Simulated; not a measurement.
# O8W2Hg2, r2SCAN +U: a self-consistent calculation at fixed positions

Program: an electronic-structure code (development build), plane waves with its own PAW datasets. The cell is a crystal's, with a point defect. It was generated, and needn't be a real material. It carries a charge of -1 e.

## Input

Lengths are in Å, energies in eV and positions fractional. Keys for the starting density, mixing and convergence are left out.

```yaml
crystal:
  lattice:
    - [-0.000989, 6.004176, 0.000286]
    - [5.683655, -3.003025, 0.003755]
    - [2.021713, -0.000559, -4.725448]
  atoms:
    - { symbol: O, position: [0.1644, 0.982192, 0.750171] }
    - { symbol: W, position: [0.802202, 0.991007, 0.247333] }
    - { symbol: Hg, position: [0.492581, 0.493336, 0.999734] }
    - { symbol: Hg, position: [0.992246, 0.492124, 0.504601] }
    - { symbol: O, position: [0.176587, 0.192712, 0.98341] }
    - { symbol: O, position: [0.002898, 0.821547, 0.517185] }
    - { symbol: O, position: [0.827163, 0.81453, 0.023972] }
    - { symbol: O, position: [0.009588, 0.195977, 0.469164] }
    - { symbol: W, position: [0.489086, 0.227753, 0.528352] }
    - { symbol: O, position: [0.237493, 0.7628, 0.993306] }
    - { symbol: O, position: [0.515143, 0.751052, 0.474136] }
    - { symbol: O, position: [0.761564, 0.237882, 0.01632] }
kpoints:
  mp_grid: { grid: [4, 4, 4], shift: [0.0, 0.5, 0.5] }
magnetization:
  spin_polarized: false
scf:
  occupations: { method: fermi_dirac, width: 0.0188 }
  lower_state_search: "off"
hamiltonian:
  pseudopotentials: { kind: paw }
  xc: r2scan
  hubbard:
    projectors: all-electron-ortho-atomic
    sites: [{ species: W, l: d, u_eff: 2.14 }]
total_charge: -1
basis:
  ecutwfc: 500
```

## Result

- Free energy: -52963.3732 eV per cell, -4413.6144 eV per atom (its zero depends on the PAW datasets)
- Energy extrapolated to zero smearing: -52963.3690 eV per cell
- Valence electrons: 117
- k-points at the start of the run: 32
- Spin: not polarised

Electrons near each atom are the smooth valence density's integral over a sphere (radii in Å: O 0.95, W 1.40, Hg 1.40). The spheres may overlap, only waves up to 11 Å⁻¹ are summed, and the values aren't ionic charges.

| Atom | Electrons |
|---|---|
| O 1 | 5.54 |
| W 2 | 13.80 |
| Hg 3 | 18.76 |
| Hg 4 | 18.75 |
| O 5 | 5.66 |
| O 6 | 5.61 |
| O 7 | 5.69 |
| O 8 | 5.69 |
| W 9 | 12.42 |
| O 10 | 5.40 |
| O 11 | 5.83 |
| O 12 | 5.82 |

Eigenvalues of the Hubbard occupation matrices (for one spin):

- W 2 5d: 0.34 0.36 0.37 0.40 0.40
- W 9 5d: 0.10 0.31 0.40 0.48 0.97

Long-wave Fourier components of the smooth valence density, as the integral over the cell of the density times exp(-iG·r), in electrons:

| h k l | d, Å | Re | Im |
|---|---|---|---|
| 0 1 0 | 5.227 | -6.69 | -5.96 |
| 1 -1 0 | 5.207 | 10.5 | -0.14 |
| 1 0 0 | 5.206 | 6.76 | 4.86 |
| 0 0 1 | 4.727 | -4.40 | -4.63 |
| 0 1 1 | 4.491 | 1.14 | -0.50 |
| 1 -1 -1 | 3.900 | 9.26 | 6.39 |
| 1 0 1 | 3.899 | -5.56 | -2.20 |
| 1 -1 1 | 3.202 | 37.0 | 1.60 |
| 1 0 -1 | 3.202 | -30.8 | 0.04 |
| 1 -2 -1 | 3.055 | -40.2 | 4.06 |
| 1 1 1 | 3.054 | 35.0 | 0.17 |
| 1 -2 0 | 3.014 | 10.5 | 0.07 |
| 1 1 0 | 3.013 | 8.70 | 5.85 |
| 2 -1 0 | 3.002 | -27.1 | 2.64 |

This state isn't known to be the ground state.
